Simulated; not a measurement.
# KDyS4Ba2, PBE: a self-consistent calculation at fixed positions

Program: an electronic-structure code (development build), plane waves with its own PAW datasets. The cell is a stack of two films. It was generated, and needn't be a real material.

## Input

Lengths are in Å, energies in eV and positions fractional. Keys for the starting density, mixing and convergence are left out.

```yaml
crystal:
  lattice:
    - [4.395371, -0.005361, -0.00426]
    - [2.202327, -3.797241, 0.008627]
    - [-0.01523, -0.044405, 15.584162]
  atoms:
    - { symbol: K, position: [0.671209, 0.861532, 0.35928] }
    - { symbol: Dy, position: [0.32783, 0.545195, 0.149409] }
    - { symbol: S, position: [0.005048, 0.199556, 0.236191] }
    - { symbol: S, position: [0.654526, 0.869748, 0.062352] }
    - { symbol: Ba, position: [0.915377, 0.45938, 0.644524] }
    - { symbol: Ba, position: [0.23558, 0.783733, 0.912785] }
    - { symbol: S, position: [0.24871, 0.780815, 0.505552] }
    - { symbol: S, position: [0.582705, 0.109097, 0.776018] }
kpoints:
  mp_grid: { grid: [5, 5, 2], shift: [0.5, 0.5, 0.0] }
magnetization:
  spin_polarized: false
scf:
  occupations: { method: fermi_dirac, width: 0.0693 }
  lower_state_search: "off"
hamiltonian:
  pseudopotentials: { kind: paw }
  xc: pbe
basis:
  ecutwfc: 420
```

## Result

- Free energy: -27660.1823 eV per cell, -3457.5228 eV per atom (its zero depends on the PAW datasets)
- Energy extrapolated to zero smearing: -27659.8978 eV per cell
- Valence electrons: 73
- k-points at the start of the run: 26
- Spin: not polarised

Electrons near each atom are the smooth valence density's integral over a sphere (radii in Å: K 1.40, Dy 1.40, S 1.32, Ba 1.40). The spheres may overlap, only waves up to 11 Å⁻¹ are summed, and the values aren't ionic charges.

| Atom | Electrons |
|---|---|
| K 1 | 7.84 |
| Dy 2 | 17.78 |
| S 3 | 5.31 |
| S 4 | 5.32 |
| Ba 5 | 7.33 |
| Ba 6 | 7.34 |
| S 7 | 5.14 |
| S 8 | 5.26 |

Long-wave Fourier components of the smooth valence density, as its integral over the cell times exp(-iG·r), in electrons:

| h k l | d, Å | Re | Im |
|---|---|---|---|
| 0 0 1 | 15.584 | 9.19 | -12.2 |
| 0 0 2 | 7.792 | -6.55 | -13.7 |
| 0 0 3 | 5.195 | -10.5 | -3.01 |
| 0 0 4 | 3.896 | -14.5 | 7.00 |
| 1 1 0 | 3.808 | 5.29 | 7.39 |
| 1 0 0 | 3.799 | -6.67 | -8.77 |
| 0 1 0 | 3.795 | -6.31 | 12.7 |
| 1 1 1 | 3.700 | 14.2 | 3.75 |
| 1 1 -1 | 3.698 | 3.16 | 12.9 |
| 1 0 -1 | 3.695 | -0.28 | -14.7 |
| 0 1 1 | 3.692 | 0.27 | 8.19 |
| 1 0 1 | 3.688 | -12.7 | -4.55 |
| 0 1 -1 | 3.682 | -9.68 | -3.36 |
| 1 1 2 | 3.422 | 6.41 | -9.12 |

This state isn't known to be the ground state.
